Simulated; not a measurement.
# S6Cl2Ag2Tl4, a composed functional: a self-consistent calculation at fixed positions

Program: an electronic-structure code (development build), plane waves with its own PAW datasets. The cell is a known structure type with other elements put in, then strained and with its atoms displaced. It was generated, and needn't be a real material.

## Input

Lengths are in Å, energies in eV and positions fractional. Keys for the starting density, mixing and convergence are left out.

```yaml
crystal:
  lattice:
    - [7.786651, -0.008222, -0.04736]
    - [-0.004235, 3.988279, 0.033865]
    - [-2.725996, 0.091839, 10.505852]
  atoms:
    - { symbol: S, position: [0.046291, 0.236604, 0.15189] }
    - { symbol: S, position: [0.952213, 0.74975, 0.84871] }
    - { symbol: S, position: [0.201161, 0.247132, 0.663394] }
    - { symbol: S, position: [0.805252, 0.75374, 0.336779] }
    - { symbol: Cl, position: [0.591056, 0.274636, 0.895958] }
    - { symbol: Cl, position: [0.401905, 0.740689, 0.105793] }
    - { symbol: Ag, position: [0.042825, 0.253144, 0.409987] }
    - { symbol: Ag, position: [0.95395, 0.759192, 0.587549] }
    - { symbol: S, position: [0.692017, 0.249653, 0.588867] }
    - { symbol: S, position: [0.305205, 0.737753, 0.413843] }
    - { symbol: Tl, position: [0.539469, 0.235855, 0.348571] }
    - { symbol: Tl, position: [0.465432, 0.744007, 0.651097] }
    - { symbol: Tl, position: [0.177286, 0.248671, 0.93666] }
    - { symbol: Tl, position: [0.803373, 0.742622, 0.060903] }
kpoints:
  mp_grid: { grid: [3, 5, 2], shift: [0.0, 0.5, 0.0] }
magnetization:
  spin_polarized: false
scf:
  occupations: { method: gaussian, width: 0.2512 }
  lower_state_search: "off"
hamiltonian:
  pseudopotentials: { kind: paw }
  xc: { exchange: pbe, correlation: pbe }
basis:
  ecutwfc: 420
```

## Result

- Free energy: -68529.5512 eV per cell, -4894.9679 eV per atom (its zero depends on the PAW datasets)
- Energy extrapolated to zero smearing: -68529.4568 eV per cell
- Valence electrons: 140
- k-points at the start of the run: 16
- Spin: not polarised

Electrons near each atom are the smooth valence density's integral over a sphere (radii in Å: S 1.32, Cl 1.28, Ag 1.40, Tl 1.40). The spheres may overlap, only waves up to 11 Å⁻¹ are summed, and the values aren't ionic charges.

| Atom | Electrons |
|---|---|
| S 1 | 5.12 |
| S 2 | 5.15 |
| S 3 | 5.13 |
| S 4 | 5.15 |
| Cl 5 | 6.13 |
| Cl 6 | 6.13 |
| Ag 7 | 17.91 |
| Ag 8 | 17.90 |
| S 9 | 5.17 |
| S 10 | 5.16 |
| Tl 11 | 11.15 |
| Tl 12 | 11.16 |
| Tl 13 | 11.13 |
| Tl 14 | 11.10 |

Long-wave Fourier components of the smooth valence density, as its integral over the cell times exp(-iG·r), in electrons:

| h k l | d, Å | Re | Im |
|---|---|---|---|
| 0 0 1 | 10.488 | -21.0 | -0.07 |
| 1 0 0 | 7.525 | 19.7 | 0.93 |
| 1 0 -1 | 7.030 | -12.2 | 0.09 |
| 1 0 1 | 5.483 | -5.72 | -0.09 |
| 0 0 2 | 5.244 | 21.9 | 0.32 |
| 1 0 -2 | 4.939 | 9.38 | -0.77 |
| 0 1 0 | 3.988 | -0.15 | 0.06 |
| 2 0 -1 | 3.872 | -25.4 | -1.81 |
| 1 0 2 | 3.862 | 23.4 | 1.71 |
| 2 0 0 | 3.763 | 26.1 | -1.04 |
| 0 1 1 | 3.749 | -14.4 | -0.56 |
| 0 1 -1 | 3.707 | 11.4 | 0.40 |
| 1 0 -3 | 3.537 | -7.42 | 0.14 |
| 1 1 0 | 3.527 | -14.7 | -0.71 |

This state isn't known to be the ground state.
